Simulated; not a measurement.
# Y2Ge2Mg2, r2SCAN: a self-consistent calculation at fixed positions

Program: an electronic-structure code (development build), plane waves with its own PAW datasets. The cell is a known structure type with other elements put in, then strained and with its atoms displaced. It was generated, and needn't be a real material.

## Input

Lengths are in Å, energies in eV and positions fractional. Keys for the starting density, mixing and convergence are left out.

```yaml
crystal:
  lattice:
    - [4.144023, 0.045504, -0.027591]
    - [2.013367, -5.293175, -0.031326]
    - [0.039268, -0.019359, -5.981256]
  atoms:
    - { symbol: "Y", position: [0.348424, 0.384131, 0.776597] }
    - { symbol: "Y", position: [0.666081, 0.610084, 0.266501] }
    - { symbol: Ge, position: [0.602815, 0.811599, 0.663479] }
    - { symbol: Ge, position: [0.376993, 0.201497, 0.223571] }
    - { symbol: Mg, position: [0.945378, 0.035892, 0.971] }
    - { symbol: Mg, position: [0.954299, 0.030033, 0.492038] }
kpoints:
  mp_grid: { grid: [5, 4, 3], shift: [0.5, 0.0, 0.5] }
magnetization:
  spin_polarized: false
scf:
  occupations: { method: fermi_dirac }
  lower_state_search: "off"
hamiltonian:
  pseudopotentials: { kind: paw }
  xc: r2scan
basis:
  ecutwfc: 500
```

## Result

- Free energy: -20180.4645 eV per cell, -3363.4108 eV per atom (its zero depends on the PAW datasets)
- Energy extrapolated to zero smearing: -20180.4118 eV per cell
- Valence electrons: 70
- k-points at the start of the run: 31
- Spin: not polarised

Electrons near each atom are the smooth valence density's integral over a sphere (radii in Å: Y 1.40, Ge 1.40, Mg 1.40). The spheres may overlap, only waves up to 11 Å⁻¹ are summed, and the values aren't ionic charges.

| Atom | Electrons |
|---|---|
| Y 1 | 8.85 |
| Y 2 | 8.91 |
| Ge 3 | 13.15 |
| Ge 4 | 13.12 |
| Mg 5 | 9.08 |
| Mg 6 | 9.19 |

Long-wave Fourier components of the smooth valence density, as its integral over the cell times exp(-iG·r), in electrons:

| h k l | d, Å | Re | Im |
|---|---|---|---|
| 0 0 1 | 5.981 | -4.04 | -0.52 |
| 0 1 0 | 5.315 | 12.7 | -4.18 |
| 0 1 1 | 3.986 | -12.4 | -7.13 |
| 0 1 -1 | 3.960 | 8.19 | -10.2 |
| 1 0 0 | 3.889 | -9.08 | 4.24 |
| 1 1 0 | 3.832 | -5.38 | 1.30 |
| 1 0 1 | 3.276 | -0.66 | -4.59 |
| 1 1 1 | 3.248 | 0.88 | 7.81 |
| 1 0 -1 | 3.246 | 5.72 | -6.07 |
| 1 1 -1 | 3.205 | 4.79 | 2.48 |
| 0 0 2 | 2.990 | -9.98 | -5.82 |
| 1 -1 0 | 2.723 | 27.0 | 6.91 |
| 1 2 0 | 2.664 | 23.2 | -1.46 |
| 0 2 0 | 2.657 | -0.22 | -4.18 |

This state isn't known to be the ground state.
